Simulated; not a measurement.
# P2Zn2K2, PBE: a self-consistent calculation at fixed positions

Program: an electronic-structure code (development build), plane waves with its own PAW datasets. The cell matches entry 7221374 of the Crystallography Open Database, at 1.011 times its volume per atom.

## Input

Lengths are in Å, energies in eV and positions fractional. Keys for the starting density, mixing and convergence are left out.

```yaml
crystal:
  lattice:
    - [2.052405, 3.554866, 0.0]
    - [-2.052405, 3.554866, 0.0]
    - [0.0, 0.0, 10.176717]
  atoms:
    - { symbol: P, position: [0.3333, 0.3334, 0.25] }
    - { symbol: P, position: [0.6666, 0.6667, 0.75] }
    - { symbol: Zn, position: [0.3333, 0.3334, 0.75] }
    - { symbol: Zn, position: [0.6666, 0.6667, 0.25] }
    - { symbol: K, position: [0.0, 0.0, 0.0] }
    - { symbol: K, position: [0.0, 0.0, 0.5] }
kpoints:
  mp_grid: { grid: [5, 5, 2], shift: [0.0, 0.0, 0.5] }
magnetization:
  spin_polarized: false
scf:
  occupations: { method: fermi_dirac }
  lower_state_search: "off"
hamiltonian:
  pseudopotentials: { kind: paw }
  xc: pbe
basis:
  ecutwfc: 420
```

## Result

- Free energy: -11227.8128 eV per cell, -1871.3021 eV per atom (its zero depends on the PAW datasets)
- Energy extrapolated to zero smearing: -11227.8125 eV per cell
- Valence electrons: 52
- k-points at the start of the run: 9
- Spin: not polarised

Electrons near each atom are the smooth valence density's integral over a sphere (radii in Å: P 1.39, Zn 1.40, K 1.40). The spheres may overlap, only waves up to 11 Å⁻¹ are summed, and the values aren't ionic charges.

| Atom | Electrons |
|---|---|
| P 1 | 4.52 |
| P 2 | 4.52 |
| Zn 3 | 11.38 |
| Zn 4 | 11.38 |
| K 5 | 7.86 |
| K 6 | 7.86 |

Long-wave Fourier components of the smooth valence density, as its integral over the cell times exp(-iG·r), in electrons:

| h k l | d, Å | Re | Im |
|---|---|---|---|
| 0 0 2 | 5.088 | -14.1 | 0.00 |
| 0 1 0 | 3.555 | -0.09 | 0.00 |
| 1 0 0 | 3.555 | -0.09 | 0.00 |
| 1 1 0 | 3.555 | -0.08 | 0.00 |
| 0 1 1 | 3.356 | 11.4 | 0.00 |
| 0 1 -1 | 3.356 | -11.4 | 0.00 |
| 1 0 1 | 3.356 | 11.4 | 0.00 |
| 1 0 -1 | 3.356 | -11.4 | 0.00 |
| 1 1 1 | 3.356 | -11.4 | 0.00 |
| 1 1 -1 | 3.356 | 11.4 | 0.00 |
| 0 1 2 | 2.914 | 19.8 | 0.00 |
| 0 1 -2 | 2.914 | 19.8 | 0.00 |
| 1 0 2 | 2.914 | 19.8 | 0.00 |
| 1 0 -2 | 2.914 | 19.8 | 0.00 |

This state isn't known to be the ground state.
